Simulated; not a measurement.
# SmS, r2SCAN: a self-consistent calculation at fixed positions

Program: an electronic-structure code (development build), plane waves with its own PAW datasets. The cell matches entry 1537773 of the Crystallography Open Database, at 1.028 times its volume per atom.

## Input

Lengths are in Å, energies in eV and positions fractional. Keys for the starting density, mixing and convergence are left out.

```yaml
crystal:
  lattice:
    - [0.0, 2.87635298, 2.87635298]
    - [2.87635298, 0.0, 2.87635298]
    - [2.87635298, 2.87635298, 0.0]
  atoms:
    - { symbol: Sm, position: [0.5, 0.5, 0.5] }
    - { symbol: S, position: [0.0, 0.0, 0.0] }
kpoints:
  mp_grid: { grid: [5, 5, 5], shift: [0.0, 0.0, 0.0] }
magnetization:
  spin_polarized: false
scf:
  occupations: { method: gaussian, width: 0.1672 }
  lower_state_search: standard
hamiltonian:
  pseudopotentials: { kind: paw }
  xc: r2scan
basis:
  ecutwfc: 500
```

## Result

- Free energy: -9163.8427 eV per cell, -4581.9213 eV per atom (its zero depends on the PAW datasets)
- Energy extrapolated to zero smearing: -9163.8227 eV per cell
- Valence electrons: 22
- k-points at the start of the run: 63 (the crystal's symmetry wasn't imposed)
- Spin: not polarised

Electrons near each atom are the smooth valence density's integral over a sphere (radii in Å: Sm 1.40, S 1.32). The spheres may overlap, only waves up to 11 Å⁻¹ are summed, and the values aren't ionic charges.

| Atom | Electrons |
|---|---|
| Sm 1 | 13.74 |
| S 2 | 5.47 |

Long-wave Fourier components of the smooth valence density, as its integral over the cell times exp(-iG·r), in electrons:

| h k l | d, Å | Re | Im |
|---|---|---|---|
| 0 0 1 | 3.321 | -6.39 | 0.00 |
| 0 1 0 | 3.321 | -6.40 | 0.00 |
| 1 0 0 | 3.321 | -6.39 | 0.00 |
| 1 1 1 | 3.321 | -6.39 | 0.00 |
| 0 1 1 | 2.876 | 10.9 | 0.00 |
| 1 0 1 | 2.876 | 10.9 | 0.00 |
| 1 1 0 | 2.876 | 10.9 | 0.00 |
| 0 1 -1 | 2.034 | 6.14 | 0.00 |
| 1 0 -1 | 2.034 | 6.14 | 0.00 |
| 1 1 2 | 2.034 | 6.14 | 0.00 |
| 1 2 1 | 2.034 | 6.14 | 0.00 |
| 1 -1 0 | 2.034 | 6.14 | 0.00 |
| 2 1 1 | 2.034 | 6.14 | 0.00 |
| 0 1 2 | 1.734 | -3.65 | 0.00 |

This state isn't known to be the ground state.
